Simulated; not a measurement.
# Ag3Fe3Te6Se, PBE: a self-consistent calculation at fixed positions

Program: an electronic-structure code (development build), plane waves with its own PAW datasets. The cell is a crystal's, with a point defect. It was generated, and needn't be a real material.

## Input

Lengths are in Å, energies in eV and positions fractional. Keys for the starting density, mixing and convergence are left out.

```yaml
crystal:
  lattice:
    - [3.835453, 6.667295, -0.003713]
    - [-3.867186, 6.685617, 0.014978]
    - [-0.013993, 0.004869, 5.767264]
  atoms:
    - { symbol: Ag, position: [0.990905, 0.009555, 0.990633] }
    - { symbol: Fe, position: [0.515889, 0.472353, 0.486876] }
    - { symbol: Fe, position: [0.983171, 0.511437, 0.506369] }
    - { symbol: Fe, position: [0.497282, 0.975082, 0.528199] }
    - { symbol: Te, position: [0.176964, 0.671769, 0.753059] }
    - { symbol: Te, position: [0.211684, 0.148739, 0.750992] }
    - { symbol: Te, position: [0.670788, 0.167902, 0.749117] }
    - { symbol: Te, position: [0.839193, 0.331948, 0.281799] }
    - { symbol: Te, position: [0.348558, 0.79901, 0.243117] }
    - { symbol: Te, position: [0.846955, 0.82644, 0.24116] }
    - { symbol: Ag, position: [0.317699, 0.3461, 0.260712] }
    - { symbol: Ag, position: [0.647364, 0.681848, 0.747567] }
    - { symbol: Se, position: [0.454899, 0.968762, 0.989645] }
kpoints:
  mp_grid: { grid: [3, 3, 3], shift: [0.0, 0.5, 0.0] }
magnetization:
  spin_polarized: false
scf:
  occupations: { method: fermi_dirac }
  lower_state_search: "off"
hamiltonian:
  pseudopotentials: { kind: paw }
  xc: pbe
basis:
  ecutwfc: 420
```

## Result

- Free energy: -83552.6327 eV per cell, -6427.1256 eV per atom (its zero depends on the PAW datasets)
- Energy extrapolated to zero smearing: -83552.3568 eV per cell
- Valence electrons: 217
- k-points at the start of the run: 14
- Spin: not polarised

Electrons near each atom are the smooth valence density's integral over a sphere (radii in Å: Ag 1.40, Fe 1.40, Te 1.40, Se 1.40). The spheres may overlap, only waves up to 11 Å⁻¹ are summed, and the values aren't ionic charges.

| Atom | Electrons |
|---|---|
| Ag 1 | 18.39 |
| Fe 2 | 15.74 |
| Fe 3 | 15.54 |
| Fe 4 | 15.89 |
| Te 5 | 14.07 |
| Te 6 | 14.53 |
| Te 7 | 14.14 |
| Te 8 | 14.15 |
| Te 9 | 14.25 |
| Te 10 | 14.09 |
| Ag 11 | 17.97 |
| Ag 12 | 18.22 |
| Se 13 | 15.69 |

Long-wave Fourier components of the smooth valence density, as its integral over the cell times exp(-iG·r), in electrons:

| h k l | d, Å | Re | Im |
|---|---|---|---|
| 0 1 0 | 6.686 | 12.2 | 6.60 |
| 1 1 0 | 6.676 | -12.2 | -7.59 |
| 1 0 0 | 6.658 | -18.8 | -4.08 |
| 0 0 1 | 5.767 | -14.8 | 4.17 |
| 0 1 1 | 4.378 | 37.8 | 16.0 |
| 1 1 1 | 4.368 | 24.1 | -7.35 |
| 1 0 -1 | 4.367 | 19.7 | 0.59 |
| 1 1 -1 | 4.361 | 9.09 | 2.27 |
| 0 1 -1 | 4.356 | 49.8 | -6.14 |
| 1 0 1 | 4.352 | 11.7 | -14.1 |
| 1 2 0 | 3.862 | -0.75 | -13.0 |
| 1 -1 0 | 3.851 | -5.09 | 1.06 |
| 2 1 0 | 3.846 | 18.1 | 18.3 |
| 0 2 0 | 3.343 | 12.1 | 7.39 |

This state isn't known to be the ground state.
